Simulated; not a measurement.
# SnPd2Sc, a composed functional: a self-consistent calculation at fixed positions

Program: an electronic-structure code (development build), plane waves with its own PAW datasets. The cell matches entry 1522424 of the Crystallography Open Database, at 0.986 times its volume per atom.

## Input

Lengths are in Å, energies in eV and positions fractional. Keys for the starting density, mixing and convergence are left out.

```yaml
crystal:
  lattice:
    - [0.0, 3.236226, 3.236226]
    - [3.236226, 0.0, 3.236226]
    - [3.236226, 3.236226, 0.0]
  atoms:
    - { symbol: Sn, position: [0.5, 0.5, 0.5] }
    - { symbol: Pd, position: [0.25, 0.25, 0.25] }
    - { symbol: Pd, position: [0.75, 0.75, 0.75] }
    - { symbol: Sc, position: [0.0, 0.0, 0.0] }
kpoints:
  mp_grid: { grid: [5, 5, 5], shift: [0.0, 0.0, 0.0] }
magnetization:
  spin_polarized: false
scf:
  occupations: { method: fermi_dirac, width: 0.0653 }
  lower_state_search: "off"
hamiltonian:
  pseudopotentials: { kind: paw }
  xc: { exchange: r2scan, correlation: pbe }
basis:
  ecutwfc: 500
```

## Result

- Free energy: -22152.8918 eV per cell, -5538.2229 eV per atom (its zero depends on the PAW datasets)
- Energy extrapolated to zero smearing: -22152.8752 eV per cell
- Valence electrons: 61
- k-points at the start of the run: 10
- Spin: not polarised

Electrons near each atom are the smooth valence density's integral over a sphere (radii in Å: Sn 1.40, Pd 1.40, Sc 1.40). The spheres may overlap, only waves up to 11 Å⁻¹ are summed, and the values aren't ionic charges.

| Atom | Electrons |
|---|---|
| Sn 1 | 12.40 |
| Pd 2 | 17.47 |
| Pd 3 | 17.47 |
| Sc 4 | 9.60 |

Long-wave Fourier components of the smooth valence density, as its integral over the cell times exp(-iG·r), in electrons:

| h k l | d, Å | Re | Im |
|---|---|---|---|
| 0 1 0 | 3.737 | -2.22 | 0.00 |
| 1 0 0 | 3.737 | -2.22 | 0.00 |
| 0 0 1 | 3.737 | -2.22 | 0.00 |
| 1 1 1 | 3.737 | -2.22 | 0.00 |
| 0 1 1 | 3.236 | -9.41 | 0.00 |
| 1 0 1 | 3.236 | -9.41 | 0.00 |
| 1 1 0 | 3.236 | -9.41 | 0.00 |
| 1 -1 0 | 2.288 | 28.7 | 0.00 |
| 0 1 -1 | 2.288 | 28.7 | 0.00 |
| 1 0 -1 | 2.288 | 28.7 | 0.00 |
| 1 2 1 | 2.288 | 28.7 | 0.00 |
| 2 1 1 | 2.288 | 28.7 | 0.00 |
| 1 1 2 | 2.288 | 28.7 | 0.00 |
| 0 2 1 | 1.952 | -1.13 | 0.00 |

This state isn't known to be the ground state.
